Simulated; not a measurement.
# Tm2P2O7N, PBE: a self-consistent calculation at fixed positions

Program: an electronic-structure code (development build), plane waves with its own PAW datasets. The cell is a crystal's, with a point defect. It was generated, and needn't be a real material.

## Input

Lengths are in Å, energies in eV and positions fractional. Keys for the starting density, mixing and convergence are left out.

```yaml
crystal:
  lattice:
    - [-3.455787, 3.452236, 3.025625]
    - [3.449311, -3.449728, 3.015365]
    - [3.458187, 3.452128, -3.02276]
  atoms:
    - { symbol: Tm, position: [0.858581, 0.103374, 0.73533] }
    - { symbol: Tm, position: [0.138923, 0.877191, 0.261759] }
    - { symbol: P, position: [0.628179, 0.381595, 0.245791] }
    - { symbol: P, position: [0.386307, 0.649071, 0.760292] }
    - { symbol: O, position: [0.275867, 0.215222, 0.077197] }
    - { symbol: "N", position: [0.240063, 0.664283, 0.912485] }
    - { symbol: O, position: [0.613488, 0.209388, 0.413788] }
    - { symbol: O, position: [0.225061, 0.289614, 0.609625] }
    - { symbol: O, position: [0.732911, 0.766836, 0.943245] }
    - { symbol: O, position: [0.776392, 0.702959, 0.41687] }
    - { symbol: O, position: [0.355528, 0.774857, 0.563653] }
    - { symbol: O, position: [0.765413, 0.350132, 0.094158] }
kpoints:
  mp_grid: { grid: [4, 4, 4], shift: [0.0, 0.5, 0.0] }
magnetization:
  spin_polarized: false
scf:
  occupations: { method: fermi_dirac }
  lower_state_search: "off"
hamiltonian:
  pseudopotentials: { kind: paw }
  xc: pbe
basis:
  ecutwfc: 420
```

## Result

- Free energy: -31697.0269 eV per cell, -2641.4189 eV per atom (its zero depends on the PAW datasets)
- Energy extrapolated to zero smearing: -31696.5427 eV per cell
- Valence electrons: 103
- k-points at the start of the run: 32
- Spin: not polarised

Electrons near each atom are the smooth valence density's integral over a sphere (radii in Å: Tm 1.40, P 1.39, O 0.95, N 1.02). The spheres may overlap, only waves up to 11 Å⁻¹ are summed, and the values aren't ionic charges.

| Atom | Electrons |
|---|---|
| Tm 1 | 20.79 |
| Tm 2 | 20.89 |
| P 3 | 10.74 |
| P 4 | 9.41 |
| O 5 | 5.81 |
| N 6 | 5.27 |
| O 7 | 5.92 |
| O 8 | 5.77 |
| O 9 | 5.77 |
| O 10 | 5.98 |
| O 11 | 5.95 |
| O 12 | 6.13 |

Long-wave Fourier components of the smooth valence density, as its integral over the cell times exp(-iG·r), in electrons:

| h k l | d, Å | Re | Im |
|---|---|---|---|
| 0 0 1 | 4.885 | -3.21 | -1.36 |
| 1 -1 0 | 4.881 | 1.41 | -2.32 |
| 1 0 -1 | 4.552 | 16.8 | 0.46 |
| 1 0 0 | 4.548 | 13.5 | 0.68 |
| 0 1 -1 | 4.545 | -17.6 | -2.37 |
| 0 1 0 | 4.543 | 20.2 | 1.64 |
| 1 -1 -1 | 3.454 | 47.8 | -3.56 |
| 1 -1 1 | 3.452 | -43.4 | 1.94 |
| 1 1 -1 | 3.021 | 2.63 | -0.84 |
| 1 0 -2 | 2.752 | -12.3 | 2.42 |
| 2 -1 -1 | 2.752 | 10.7 | -2.43 |
| 2 -1 0 | 2.751 | -8.96 | 1.64 |
| 0 1 -2 | 2.750 | -5.11 | 1.35 |
| 1 0 1 | 2.750 | -11.1 | 1.47 |

This state isn't known to be the ground state.
